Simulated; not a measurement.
# CuN2Na2, LDA: a self-consistent calculation at fixed positions

Program: an electronic-structure code (development build), plane waves with its own PAW datasets. The cell is a known structure type with other elements put in, at an estimated volume. It was generated, and needn't be a real material.

## Input

Lengths are in Å, energies in eV and positions fractional. Keys for the starting density, mixing and convergence are left out.

```yaml
crystal:
  lattice:
    - [-3.6379469, 0.0, 0.0]
    - [0.0, -3.80801786, 3.75713401]
    - [0.0, 3.80801786, 3.75713401]
  atoms:
    - { symbol: Cu, position: [0.0, 0.0, 0.0] }
    - { symbol: "N", position: [0.0, 0.75, 0.25] }
    - { symbol: "N", position: [0.0, 0.25, 0.75] }
    - { symbol: Na, position: [0.5, 0.226, 0.226] }
    - { symbol: Na, position: [0.5, 0.774, 0.774] }
kpoints:
  mp_grid: { grid: [5, 4, 4], shift: [0.5, 0.0, 0.0] }
magnetization:
  spin_polarized: false
scf:
  occupations: { method: gaussian, width: 0.0136 }
  lower_state_search: "off"
hamiltonian:
  pseudopotentials: { kind: paw }
  xc: lda
basis:
  ecutwfc: 420
```

## Result

- Free energy: -10229.6020 eV per cell, -2045.9204 eV per atom (its zero depends on the PAW datasets)
- Energy extrapolated to zero smearing: -10229.6012 eV per cell
- Valence electrons: 47
- k-points at the start of the run: 21
- Spin: not polarised

Electrons near each atom are the smooth valence density's integral over a sphere (radii in Å: Cu 1.40, N 1.02, Na 1.40). The spheres may overlap, only waves up to 11 Å⁻¹ are summed, and the values aren't ionic charges.

| Atom | Electrons |
|---|---|
| Cu 1 | 19.01 |
| N 2 | 4.34 |
| N 3 | 4.34 |
| Na 4 | 8.29 |
| Na 5 | 8.29 |

Long-wave Fourier components of the smooth valence density, as its integral over the cell times exp(-iG·r), in electrons:

| h k l | d, Å | Re | Im |
|---|---|---|---|
| 0 0 1 | 5.349 | 19.6 | 0.00 |
| 0 1 0 | 5.349 | 19.6 | 0.00 |
| 0 1 -1 | 3.808 | 22.4 | 0.00 |
| 0 1 1 | 3.757 | 10.0 | 0.00 |
| 1 0 0 | 3.638 | 9.12 | 0.00 |
| 1 0 1 | 3.008 | 12.4 | 0.00 |
| 1 0 -1 | 3.008 | 12.4 | 0.00 |
| 1 1 0 | 3.008 | 12.4 | 0.00 |
| 1 -1 0 | 3.008 | 12.4 | 0.00 |
| 0 0 2 | 2.675 | -4.18 | 0.00 |
| 0 2 0 | 2.675 | -4.18 | 0.00 |
| 1 1 -1 | 2.631 | -4.65 | 0.00 |
| 1 -1 1 | 2.631 | -4.65 | 0.00 |
| 1 1 1 | 2.614 | 31.1 | 0.00 |

This state isn't known to be the ground state.
